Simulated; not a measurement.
# Rh2SnMn, PBE: a self-consistent calculation at fixed positions

Program: an electronic-structure code (development build), plane waves with its own PAW datasets. The cell is a known structure type with other elements put in, at an estimated volume. It was generated, and needn't be a real material.

## Input

Lengths are in Å, energies in eV and positions fractional. Keys for the starting density, mixing and convergence are left out.

```yaml
crystal:
  lattice:
    - [0.0, 3.087039, 3.087039]
    - [3.087039, 0.0, 3.087039]
    - [3.087039, 3.087039, 0.0]
  atoms:
    - { symbol: Rh, position: [0.25, 0.25, 0.25] }
    - { symbol: Rh, position: [0.75, 0.75, 0.75] }
    - { symbol: Sn, position: [0.5, 0.5, 0.5] }
    - { symbol: Mn, position: [0.0, 0.0, 0.0] }
kpoints:
  mp_grid: { grid: [5, 5, 5], shift: [0.0, 0.0, 0.0] }
magnetization:
  spin_polarized: false
scf:
  occupations: { method: fermi_dirac }
  lower_state_search: "off"
hamiltonian:
  pseudopotentials: { kind: paw }
  xc: pbe
basis:
  ecutwfc: 420
```

## Result

- Free energy: -22728.5967 eV per cell, -5682.1492 eV per atom (its zero depends on the PAW datasets)
- Energy extrapolated to zero smearing: -22728.4146 eV per cell
- Valence electrons: 63
- k-points at the start of the run: 10
- Spin: not polarised

Electrons near each atom are the smooth valence density's integral over a sphere (radii in Å: Rh 1.40, Sn 1.40, Mn 1.40). The spheres may overlap, only waves up to 11 Å⁻¹ are summed, and the values aren't ionic charges.

| Atom | Electrons |
|---|---|
| Rh 1 | 16.43 |
| Rh 2 | 16.43 |
| Sn 3 | 12.60 |
| Mn 4 | 14.55 |

Long-wave Fourier components of the smooth valence density, as its integral over the cell times exp(-iG·r), in electrons:

| h k l | d, Å | Re | Im |
|---|---|---|---|
| 0 0 1 | 3.565 | 2.14 | 0.00 |
| 0 1 0 | 3.565 | 2.14 | 0.00 |
| 1 0 0 | 3.565 | 2.14 | 0.00 |
| 1 1 1 | 3.565 | 2.14 | 0.00 |
| 0 1 1 | 3.087 | -3.04 | 0.00 |
| 1 0 1 | 3.087 | -3.04 | 0.00 |
| 1 1 0 | 3.087 | -3.04 | 0.00 |
| 1 2 1 | 2.183 | 29.1 | 0.00 |
| 2 1 1 | 2.183 | 29.1 | 0.00 |
| 0 1 -1 | 2.183 | 29.1 | 0.00 |
| 1 0 -1 | 2.183 | 29.1 | 0.00 |
| 1 1 2 | 2.183 | 29.1 | 0.00 |
| 1 -1 0 | 2.183 | 29.1 | 0.00 |
| 0 1 2 | 1.862 | 2.21 | 0.00 |

This state isn't known to be the ground state.
